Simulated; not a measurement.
# CrF6Mg, PBE: a self-consistent calculation at fixed positions

Program: an electronic-structure code (development build), plane waves with its own PAW datasets. The cell is disordered. It was generated, and needn't be a real material.

## Input

Lengths are in Å, energies in eV and positions fractional. Keys for the starting density, mixing and convergence are left out.

```yaml
crystal:
  lattice:
    - [5.186193, 0.452275, 0.206492]
    - [0.068671, 4.343873, 0.234088]
    - [0.487997, -0.635665, 4.435373]
  atoms:
    - { symbol: Cr, position: [0.063383, 0.363858, 0.045422] }
    - { symbol: F, position: [0.645837, 0.569835, 0.745887] }
    - { symbol: F, position: [0.467816, 0.664922, 0.311571] }
    - { symbol: F, position: [0.334035, 0.803829, 0.955141] }
    - { symbol: F, position: [0.272747, 0.378926, 0.514649] }
    - { symbol: F, position: [0.606294, 0.06344, 0.946773] }
    - { symbol: F, position: [0.618079, 0.210664, 0.353333] }
    - { symbol: Mg, position: [0.990131, 0.896267, 0.537203] }
kpoints:
  mp_grid: { grid: [4, 4, 4], shift: [0.0, 0.5, 0.0] }
magnetization:
  spin_polarized: false
scf:
  occupations: { method: fermi_dirac }
  lower_state_search: "off"
hamiltonian:
  pseudopotentials: { kind: paw }
  xc: pbe
basis:
  ecutwfc: 420
```

## Result

- Free energy: -10135.6674 eV per cell, -1266.9584 eV per atom (its zero depends on the PAW datasets)
- Energy extrapolated to zero smearing: -10135.4057 eV per cell
- Valence electrons: 66
- k-points at the start of the run: 32
- Spin: not polarised

Electrons near each atom are the smooth valence density's integral over a sphere (radii in Å: Cr 1.40, F 0.96, Mg 1.40). The spheres may overlap, only waves up to 11 Å⁻¹ are summed, and the values aren't ionic charges.

| Atom | Electrons |
|---|---|
| Cr 1 | 12.43 |
| F 2 | 6.51 |
| F 3 | 6.52 |
| F 4 | 6.52 |
| F 5 | 6.57 |
| F 6 | 6.51 |
| F 7 | 6.50 |
| Mg 8 | 8.50 |

Long-wave Fourier components of the smooth valence density, as its integral over the cell times exp(-iG·r), in electrons:

| h k l | d, Å | Re | Im |
|---|---|---|---|
| 1 0 0 | 5.127 | -5.21 | -3.71 |
| 0 0 1 | 4.443 | 2.21 | -1.35 |
| 0 1 0 | 4.304 | -4.89 | -2.34 |
| 1 0 1 | 3.628 | -2.80 | -0.08 |
| 1 1 0 | 3.506 | 2.05 | 0.86 |
| 0 1 -1 | 3.262 | 5.07 | -4.42 |
| 1 0 -1 | 3.140 | 3.06 | -3.63 |
| 1 -1 0 | 3.121 | -1.42 | 10.6 |
| 0 1 1 | 2.946 | -5.89 | -1.52 |
| 1 1 1 | 2.774 | -9.23 | -13.7 |
| 1 -1 1 | 2.774 | -12.8 | 16.4 |
| 1 1 -1 | 2.731 | -13.4 | -11.9 |
| 2 0 0 | 2.563 | 9.80 | -12.2 |
| 1 -1 -1 | 2.379 | -24.1 | 4.21 |

This state isn't known to be the ground state.
